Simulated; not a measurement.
# Hf2As4, r2SCAN: a self-consistent calculation at fixed positions

Program: an electronic-structure code (development build), plane waves with its own PAW datasets. The cell is a known structure type with other elements put in, at an estimated volume. It was generated, and needn't be a real material.

## Input

Lengths are in Å, energies in eV and positions fractional. Keys for the starting density, mixing and convergence are left out.

```yaml
crystal:
  lattice:
    - [0.0, 4.080875, 4.080875]
    - [4.080875, 0.0, 4.080875]
    - [4.080875, 4.080875, 0.0]
  atoms:
    - { symbol: Hf, position: [0.0, 0.0, 0.0] }
    - { symbol: Hf, position: [0.25, 0.25, 0.25] }
    - { symbol: As, position: [0.625, 0.625, 0.625] }
    - { symbol: As, position: [0.125, 0.625, 0.625] }
    - { symbol: As, position: [0.625, 0.625, 0.125] }
    - { symbol: As, position: [0.625, 0.125, 0.625] }
kpoints:
  mp_grid: { grid: [4, 4, 4], shift: [0.0, 0.0, 0.0] }
magnetization:
  spin_polarized: false
scf:
  occupations: { method: fermi_dirac, width: 0.0468 }
  lower_state_search: "off"
hamiltonian:
  pseudopotentials: { kind: paw }
  xc: r2scan
basis:
  ecutwfc: 500
```

## Result

- Free energy: -50921.9409 eV per cell, -8486.9902 eV per atom (its zero depends on the PAW datasets)
- Energy extrapolated to zero smearing: -50921.9293 eV per cell
- Valence electrons: 112
- k-points at the start of the run: 8
- Spin: not polarised

Electrons near each atom are the smooth valence density's integral over a sphere (radii in Å: Hf 1.40, As 1.40). The spheres may overlap, only waves up to 11 Å⁻¹ are summed, and the values aren't ionic charges.

| Atom | Electrons |
|---|---|
| Hf 1 | 23.61 |
| Hf 2 | 23.61 |
| As 3 | 13.85 |
| As 4 | 13.85 |
| As 5 | 13.85 |
| As 6 | 13.85 |

Long-wave Fourier components of the smooth valence density, as the integral over the cell of the density times exp(-iG·r), in electrons:

| h k l | d, Å | Re | Im |
|---|---|---|---|
| 0 0 1 | 4.712 | 3.90 | -3.90 |
| 0 1 0 | 4.712 | 3.90 | -3.90 |
| 1 0 0 | 4.712 | 3.90 | -3.90 |
| 1 1 1 | 4.712 | 3.90 | 3.90 |
| 0 1 -1 | 2.886 | 33.6 | 0.00 |
| 1 0 -1 | 2.886 | 33.6 | 0.00 |
| 1 1 2 | 2.886 | 33.6 | 0.00 |
| 1 2 1 | 2.886 | 33.6 | 0.00 |
| 1 -1 0 | 2.886 | 33.6 | 0.00 |
| 2 1 1 | 2.886 | 33.6 | 0.00 |
| 0 1 2 | 2.461 | 27.1 | 27.1 |
| 0 2 1 | 2.461 | 27.1 | 27.1 |
| 1 0 2 | 2.461 | 27.1 | 27.1 |
| 1 1 -1 | 2.461 | 27.1 | -27.1 |

This state isn't known to be the ground state.
